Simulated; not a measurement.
# C2AgNi2, a composed functional: a self-consistent calculation at fixed positions

Program: an electronic-structure code (development build), plane waves with its own PAW datasets. The cell is a known structure type with other elements put in, at an estimated volume. It was generated, and needn't be a real material.

## Input

Lengths are in Å, energies in eV and positions fractional. Keys for the starting density, mixing and convergence are left out.

```yaml
crystal:
  lattice:
    - [0.0, 3.20105345, 0.0]
    - [3.20105345, 0.0, 0.0]
    - [1.60052673, 1.60052673, -5.52156933]
  atoms:
    - { symbol: C, position: [0.36, 0.36, 0.28] }
    - { symbol: C, position: [0.64, 0.64, 0.72] }
    - { symbol: Ag, position: [0.0, 0.0, 0.0] }
    - { symbol: Ni, position: [0.75, 0.25, 0.5], spin: 2.0 }
    - { symbol: Ni, position: [0.25, 0.75, 0.5], spin: 2.0 }
kpoints:
  mp_grid: { grid: [4, 4, 2], shift: [0, 0, 0] }
magnetization:
  spin_polarized: true
scf:
  occupations: { method: fermi_dirac }
hamiltonian:
  pseudopotentials: { kind: paw }
  xc:
    exchange: pbe
    correlation: pbe
    exx: [{ coeff: 0.243, omega: 0.708 }, { coeff: 0.048 }]
basis:
  ecutwfc: 420
```

## Result

The hybrid ran on the mesh above. Its free energy and density were then corrected to a 6×6×3 mesh, by adding the change that a PBE run showed between the two meshes.

- Free energy: -19764.8350 eV per cell, -3952.9670 eV per atom (its zero depends on the PAW datasets)
- Valence electrons: 63
- k-points at the start of the run: 14
- Spin: collinear
- Total spin moment of the cell: about 0.1 μB

Electrons near each atom are the smooth valence density's integral over a sphere (radii in Å: C 1.06, Ag 1.40, Ni 1.38). The spheres may overlap, only waves up to 11 Å⁻¹ are summed, and the values aren't ionic charges. The spin moments are the program's own, from other spheres that don't overlap.

| Atom | Electrons | Spin moment, μB |
|---|---|---|
| C 1 | 3.55 | 0.01 |
| C 2 | 3.55 | 0.01 |
| Ag 3 | 17.86 | 0.00 |
| Ni 4 | 18.67 | 0.04 |
| Ni 5 | 18.67 | 0.04 |

Long-wave Fourier components of the smooth valence density, as its integral over the cell times exp(-iG·r), in electrons:

| h k l | d, Å | Re | Im |
|---|---|---|---|
| 0 0 1 | 5.522 | -17.4 | 0.00 |
| 0 1 0 | 3.075 | 9.87 | 0.00 |
| 0 1 1 | 3.075 | 9.87 | 0.00 |
| 1 0 0 | 3.075 | 9.87 | 0.00 |
| 1 0 1 | 3.075 | 9.87 | 0.00 |
| 0 0 2 | 2.761 | 34.2 | 0.00 |
| 0 1 2 | 2.416 | 13.4 | 0.00 |
| 0 1 -1 | 2.416 | 13.4 | 0.00 |
| 1 0 2 | 2.416 | 13.4 | 0.00 |
| 1 0 -1 | 2.416 | 13.4 | 0.00 |
| 1 1 1 | 2.264 | -10.3 | 0.00 |
| 1 -1 0 | 2.264 | -10.3 | 0.00 |
| 1 1 0 | 2.094 | 30.3 | 0.00 |
| 1 1 2 | 2.094 | 30.3 | 0.00 |

This state isn't known to be the ground state.
